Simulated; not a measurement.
# N5B5Ni4La, PBE: a self-consistent calculation at fixed positions

Program: an electronic-structure code (development build), plane waves with its own PAW datasets. The system is an isolated atom, molecule or cluster in a periodic box.

## Input

Lengths are in Å, energies in eV and positions fractional. Keys for the starting density, mixing and convergence are left out.

```yaml
crystal:
  lattice:
    - [16.702179, 0.0, 0.0]
    - [0.0, 16.702179, 0.0]
    - [0.0, 0.0, 16.702179]
  atoms:
    - { symbol: "N", position: [0.389549235, 0.389549235, 0.506406337] }
    - { symbol: B, position: [0.389549235, 0.389549235, 0.42175987] }
    - { symbol: Ni, position: [0.5, 0.389549235, 0.353190143] }
    - { symbol: "N", position: [0.610450765, 0.389549235, 0.506406337] }
    - { symbol: B, position: [0.610450765, 0.389549235, 0.42175987] }
    - { symbol: Ni, position: [0.389549235, 0.5, 0.353190143] }
    - { symbol: "N", position: [0.389549235, 0.610450765, 0.506406337] }
    - { symbol: B, position: [0.389549235, 0.610450765, 0.42175987] }
    - { symbol: La, position: [0.5, 0.5, 0.5] }
    - { symbol: Ni, position: [0.610450765, 0.5, 0.353190143] }
    - { symbol: Ni, position: [0.5, 0.610450765, 0.353190143] }
    - { symbol: "N", position: [0.610450765, 0.610450765, 0.506406337] }
    - { symbol: "N", position: [0.5, 0.5, 0.657673835] }
    - { symbol: B, position: [0.5, 0.5, 0.284620415] }
    - { symbol: B, position: [0.610450765, 0.610450765, 0.42175987] }
kpoints:
  mp_grid: { grid: [1, 1, 1], shift: [0.0, 0.0, 0.0] }
magnetization:
  spin_polarized: false
scf:
  occupations: { method: fermi_dirac }
  lower_state_search: "off"
hamiltonian:
  pseudopotentials: { kind: paw }
  xc: pbe
basis:
  ecutwfc: 420
```

## Result

- Free energy: -32288.0719 eV per cell, -2152.5381 eV per atom (its zero depends on the PAW datasets)
- Energy extrapolated to zero smearing: -32287.5736 eV per cell
- Valence electrons: 123
- k-points at the start of the run: 1
- Spin: not polarised

Electrons near each atom are the smooth valence density's integral over a sphere (radii in Å: N 1.02, B 1.15, Ni 1.38, La 1.40). The spheres may overlap, only waves up to 11 Å⁻¹ are summed, and the values aren't ionic charges.

| Atom | Electrons |
|---|---|
| N 1 | 4.70 |
| B 2 | 3.20 |
| Ni 3 | 17.44 |
| N 4 | 4.70 |
| B 5 | 3.20 |
| Ni 6 | 17.44 |
| N 7 | 4.70 |
| B 8 | 3.20 |
| La 9 | 8.21 |
| Ni 10 | 17.44 |
| Ni 11 | 17.44 |
| N 12 | 4.70 |
| N 13 | 4.12 |
| B 14 | 2.38 |
| B 15 | 3.20 |

Long-wave Fourier components of the smooth valence density, as its integral over the cell times exp(-iG·r), in electrons:

| h k l | d, Å | Re | Im |
|---|---|---|---|
| 0 0 1 | 16.702 | -87.0 | -59.6 |
| 0 1 0 | 16.702 | -105 | 0.00 |
| 1 0 0 | 16.702 | -105 | 0.00 |
| 0 1 1 | 11.810 | 73.7 | 51.5 |
| 0 1 -1 | 11.810 | 73.7 | -51.5 |
| 1 0 1 | 11.810 | 73.7 | 51.5 |
| 1 0 -1 | 11.810 | 73.7 | -51.5 |
| 1 1 0 | 11.810 | 90.1 | 0.00 |
| 1 -1 0 | 11.810 | 90.1 | 0.00 |
| 1 1 1 | 9.643 | -62.4 | -43.8 |
| 1 1 -1 | 9.643 | -62.4 | 43.8 |
| 1 -1 1 | 9.643 | -62.4 | -43.8 |
| 1 -1 -1 | 9.643 | -62.4 | 43.8 |
| 0 0 2 | 8.351 | 11.8 | 70.0 |

This state isn't known to be the ground state.
